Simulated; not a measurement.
# Ge2Y2Au2, r2SCAN: a self-consistent calculation at fixed positions

Program: an electronic-structure code (development build), plane waves with its own PAW datasets. The cell is a known structure type with other elements put in, then strained and with its atoms displaced. It was generated, and needn't be a real material.

## Input

Lengths are in Å, energies in eV and positions fractional. Keys for the starting density, mixing and convergence are left out.

```yaml
crystal:
  lattice:
    - [2.276209, 3.839025, -0.010225]
    - [-2.241083, 3.818745, -0.050207]
    - [0.06359, -0.055492, 7.104871]
  atoms:
    - { symbol: Ge, position: [0.656051, 0.673008, 0.47082] }
    - { symbol: Ge, position: [0.334675, 0.325477, 0.971343] }
    - { symbol: "Y", position: [0.991993, 0.008456, 0.252012] }
    - { symbol: "Y", position: [0.008599, 0.986373, 0.748911] }
    - { symbol: Au, position: [0.66349, 0.666757, 0.070317] }
    - { symbol: Au, position: [0.331579, 0.344673, 0.570842] }
kpoints:
  mp_grid: { grid: [5, 5, 3], shift: [0.0, 0.5, 0.5] }
magnetization:
  spin_polarized: false
scf:
  occupations: { method: gaussian, width: 0.104 }
  lower_state_search: "off"
hamiltonian:
  pseudopotentials: { kind: paw }
  xc: r2scan
basis:
  ecutwfc: 500
```

## Result

- Free energy: -42657.6132 eV per cell, -7109.6022 eV per atom (its zero depends on the PAW datasets)
- Energy extrapolated to zero smearing: -42657.6132 eV per cell
- Valence electrons: 88
- k-points at the start of the run: 38
- Spin: not polarised

Electrons near each atom are the smooth valence density's integral over a sphere (radii in Å: Ge 1.40, Y 1.40, Au 1.40). The spheres may overlap, only waves up to 11 Å⁻¹ are summed, and the values aren't ionic charges.

| Atom | Electrons |
|---|---|
| Ge 1 | 13.10 |
| Ge 2 | 13.09 |
| Y 3 | 8.91 |
| Y 4 | 8.92 |
| Au 5 | 18.07 |
| Au 6 | 18.08 |

Long-wave Fourier components of the smooth valence density, as the integral over the cell of the density times exp(-iG·r), in electrons:

| h k l | d, Å | Re | Im |
|---|---|---|---|
| 0 0 1 | 7.103 | -0.15 | 0.01 |
| 1 0 0 | 3.906 | -12.5 | -0.59 |
| 0 1 0 | 3.874 | -11.7 | 0.71 |
| 1 1 0 | 3.828 | -10.8 | 0.08 |
| 0 0 2 | 3.552 | 24.2 | -13.1 |
| 0 1 -1 | 3.435 | -11.4 | 2.13 |
| 1 0 1 | 3.433 | 13.6 | 3.26 |
| 1 0 -1 | 3.412 | -13.4 | 2.74 |
| 1 1 -1 | 3.393 | 12.2 | -3.23 |
| 0 1 1 | 3.369 | 12.6 | 1.34 |
| 1 1 1 | 3.348 | -14.3 | -2.97 |
| 0 1 -2 | 2.649 | -23.8 | -5.47 |
| 1 0 2 | 2.638 | -24.4 | 4.35 |
| 1 1 -2 | 2.624 | -23.6 | -4.49 |

This state isn't known to be the ground state.
